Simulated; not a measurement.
# Al2W2Tl8, PBE with spin-orbit coupling: a self-consistent calculation at fixed positions

Program: an electronic-structure code (development build), plane waves with its own PAW datasets. The cell is a known structure type with other elements put in, then strained and with its atoms displaced. It was generated, and needn't be a real material.

## Input

Lengths are in Å, energies in eV and positions fractional. Keys for the starting density, mixing and convergence are left out.

```yaml
crystal:
  lattice:
    - [5.949355, 3.842261, -0.05588]
    - [5.854729, -3.691838, -0.093942]
    - [0.311131, -0.027262, -6.514701]
  atoms:
    - { symbol: Al, position: [0.245428, 0.27155, 0.516445] }
    - { symbol: Al, position: [0.733277, 0.745409, 0.498183] }
    - { symbol: W, position: [0.764606, 0.235555, 0.992379] }
    - { symbol: W, position: [0.232657, 0.772491, 0.996941] }
    - { symbol: Tl, position: [0.394287, 0.902467, 0.700179] }
    - { symbol: Tl, position: [0.099036, 0.606795, 0.304326] }
    - { symbol: Tl, position: [0.598028, 0.097062, 0.299238] }
    - { symbol: Tl, position: [0.905995, 0.405436, 0.6943] }
    - { symbol: Tl, position: [0.103595, 0.116765, 0.207984] }
    - { symbol: Tl, position: [0.892813, 0.890656, 0.787385] }
    - { symbol: Tl, position: [0.411334, 0.38629, 0.801255] }
    - { symbol: Tl, position: [0.605566, 0.590412, 0.182459] }
kpoints:
  mp_grid: { grid: [3, 3, 3], shift: [0.0, 0.5, 0.0] }
magnetization:
  noncollinear: true
  spin_orbit: true
scf:
  occupations: { method: fermi_dirac }
hamiltonian:
  pseudopotentials: { kind: paw_fr }
  xc: pbe
basis:
  ecutwfc: 420
```

## Result

- Free energy: -113720.5135 eV per cell, -9476.7095 eV per atom (its zero depends on the PAW datasets)
- Energy extrapolated to zero smearing: -113720.3664 eV per cell
- Valence electrons: 138
- k-points at the start of the run: 14
- Spin: spinor wavefunctions, with every site's spin moment under 0.01 μB

Electrons near each atom are the smooth valence density's integral over a sphere (radii in Å: Al 1.40, W 1.40, Tl 1.40). The spheres may overlap, only waves up to 11 Å⁻¹ are summed, and the values aren't ionic charges.

| Atom | Electrons |
|---|---|
| Al 1 | 2.55 |
| Al 2 | 2.50 |
| W 3 | 12.67 |
| W 4 | 12.61 |
| Tl 5 | 11.60 |
| Tl 6 | 11.56 |
| Tl 7 | 11.53 |
| Tl 8 | 11.62 |
| Tl 9 | 11.52 |
| Tl 10 | 11.56 |
| Tl 11 | 11.52 |
| Tl 12 | 11.52 |

Long-wave Fourier components of the smooth valence density, as its integral over the cell times exp(-iG·r), in electrons:

| h k l | d, Å | Re | Im |
|---|---|---|---|
| 0 0 1 | 6.510 | 19.2 | 1.47 |
| 1 0 0 | 6.421 | 2.02 | 0.46 |
| 0 1 0 | 6.273 | 1.80 | -1.03 |
| 1 1 0 | 5.890 | 16.7 | -0.16 |
| 1 0 1 | 4.628 | -1.14 | 0.48 |
| 0 1 1 | 4.612 | 0.26 | 0.09 |
| 1 0 -1 | 4.517 | 0.34 | 1.32 |
| 1 1 1 | 4.506 | 29.8 | -1.27 |
| 0 1 -1 | 4.428 | 1.80 | -0.84 |
| 1 1 -1 | 4.242 | 30.3 | -1.42 |
| 1 -1 0 | 3.766 | -16.1 | -2.68 |
| 2 1 0 | 3.519 | -1.57 | -0.68 |
| 1 2 0 | 3.446 | -0.31 | 1.18 |
| 1 -1 -1 | 3.274 | 0.52 | -0.95 |

This state isn't known to be the ground state.
